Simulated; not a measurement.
# Cu2Ca2S2Se2, a composed functional: a self-consistent calculation at fixed positions

Program: an electronic-structure code (development build), plane waves with its own PAW datasets. The cell is a known structure type with other elements put in, at an estimated volume. It was generated, and needn't be a real material.

## Input

Lengths are in Å, energies in eV and positions fractional. Keys for the starting density, mixing and convergence are left out.

```yaml
crystal:
  lattice:
    - [2.04105195, 3.53520474, 0.0]
    - [-2.04105195, 3.53520474, 0.0]
    - [0.0, 0.0, 12.34782083]
  atoms:
    - { symbol: Cu, position: [0.0, 0.0, 0.44016] }
    - { symbol: Cu, position: [0.0, 0.0, 0.94016] }
    - { symbol: Ca, position: [0.33333, 0.33334, 0.70707] }
    - { symbol: Ca, position: [0.66667, 0.66666, 0.20707] }
    - { symbol: S, position: [0.66667, 0.66666, 0.52821] }
    - { symbol: S, position: [0.33333, 0.33334, 0.02821] }
    - { symbol: Se, position: [0.0, 0.0, 0.2756] }
    - { symbol: Se, position: [0.0, 0.0, 0.7756] }
kpoints:
  mp_grid: { grid: [5, 5, 2], shift: [0.0, 0.0, 0.5] }
magnetization:
  spin_polarized: false
scf:
  occupations: { method: cold, width: 0.029 }
  lower_state_search: "off"
hamiltonian:
  pseudopotentials: { kind: paw }
  xc: { exchange: pbe, correlation: lda }
basis:
  ecutwfc: 420
```

## Result

- Free energy: -29846.8002 eV per cell, -3730.8500 eV per atom (its zero depends on the PAW datasets)
- Energy extrapolated to zero smearing: -29846.8007 eV per cell
- Valence electrons: 102
- k-points at the start of the run: 5
- Spin: not polarised

Electrons near each atom are the smooth valence density's integral over a sphere (radii in Å: Cu 1.40, Ca 1.40, S 1.32, Se 1.40). The spheres may overlap, only waves up to 11 Å⁻¹ are summed, and the values aren't ionic charges.

| Atom | Electrons |
|---|---|
| Cu 1 | 18.61 |
| Cu 2 | 18.61 |
| Ca 3 | 8.78 |
| Ca 4 | 8.78 |
| S 5 | 5.21 |
| S 6 | 5.21 |
| Se 7 | 15.65 |
| Se 8 | 15.65 |

Long-wave Fourier components of the smooth valence density, as its integral over the cell times exp(-iG·r), in electrons:

| h k l | d, Å | Re | Im |
|---|---|---|---|
| 0 0 2 | 6.174 | -6.76 | 21.3 |
| 1 1 0 | 3.535 | 45.4 | 0.00 |
| 0 1 0 | 3.535 | 45.4 | 0.00 |
| 1 0 0 | 3.535 | 45.4 | 0.00 |
| 1 1 1 | 3.399 | -9.33 | 2.61 |
| 1 1 -1 | 3.399 | 9.33 | 2.61 |
| 0 1 1 | 3.399 | 9.33 | -2.61 |
| 0 1 -1 | 3.399 | -9.33 | -2.61 |
| 1 0 1 | 3.399 | 9.33 | -2.61 |
| 1 0 -1 | 3.399 | -9.33 | -2.61 |
| 0 0 4 | 3.087 | 29.7 | 22.7 |
| 0 1 2 | 3.068 | 2.55 | 31.0 |
| 0 1 -2 | 3.068 | 2.55 | -31.0 |
| 1 0 2 | 3.068 | 2.55 | 31.0 |

This state isn't known to be the ground state.
